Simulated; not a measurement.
# V2P2, r2SCAN: a self-consistent calculation at fixed positions

Program: an electronic-structure code (development build), plane waves with its own PAW datasets. The cell matches entry 9008921 of the Crystallography Open Database, at 1.033 times its volume per atom.

## Input

Lengths are in Å, energies in eV and positions fractional. Keys for the starting density, mixing and convergence are left out.

```yaml
crystal:
  lattice:
    - [3.21492698, 0.0, 0.0]
    - [-1.60746349, 2.78420765, 0.0]
    - [0.0, 0.0, 6.2883163]
  atoms:
    - { symbol: V, position: [0.0, 0.0, 0.0] }
    - { symbol: V, position: [0.0, 0.0, 0.5] }
    - { symbol: P, position: [0.33333, 0.66667, 0.25] }
    - { symbol: P, position: [0.66666, 0.33333, 0.75] }
kpoints:
  mp_grid: { grid: [6, 6, 3], shift: [0.0, 0.0, 0.0] }
magnetization:
  spin_polarized: false
scf:
  occupations: { method: gaussian, width: 0.0245 }
  lower_state_search: "off"
hamiltonian:
  pseudopotentials: { kind: paw }
  xc: r2scan
basis:
  ecutwfc: 500
```

## Result

- Free energy: -7355.8785 eV per cell, -1838.9696 eV per atom (its zero depends on the PAW datasets)
- Energy extrapolated to zero smearing: -7355.8766 eV per cell
- Valence electrons: 36
- k-points at the start of the run: 14
- Spin: not polarised

Electrons near each atom are the smooth valence density's integral over a sphere (radii in Å: V 1.40, P 1.39). The spheres may overlap, only waves up to 11 Å⁻¹ are summed, and the values aren't ionic charges.

| Atom | Electrons |
|---|---|
| V 1 | 12.46 |
| V 2 | 12.46 |
| P 3 | 4.94 |
| P 4 | 4.94 |

Long-wave Fourier components of the smooth valence density, as its integral over the cell times exp(-iG·r), in electrons:

| h k l | d, Å | Re | Im |
|---|---|---|---|
| 0 0 2 | 3.144 | 13.2 | 0.00 |
| 0 1 0 | 2.784 | 14.2 | 0.00 |
| 1 0 0 | 2.784 | 14.2 | 0.00 |
| 1 -1 0 | 2.784 | 14.2 | 0.00 |
| 0 1 1 | 2.546 | 1.96 | 0.00 |
| 0 1 -1 | 2.546 | -1.96 | 0.00 |
| 1 0 1 | 2.546 | -1.96 | 0.00 |
| 1 0 -1 | 2.546 | 1.96 | 0.00 |
| 1 -1 1 | 2.546 | 1.96 | 0.00 |
| 1 -1 -1 | 2.546 | -1.96 | 0.00 |
| 0 1 2 | 2.084 | 12.3 | 0.00 |
| 0 1 -2 | 2.084 | 12.3 | 0.00 |
| 1 0 2 | 2.084 | 12.3 | 0.00 |
| 1 0 -2 | 2.084 | 12.3 | 0.00 |

This state isn't known to be the ground state.
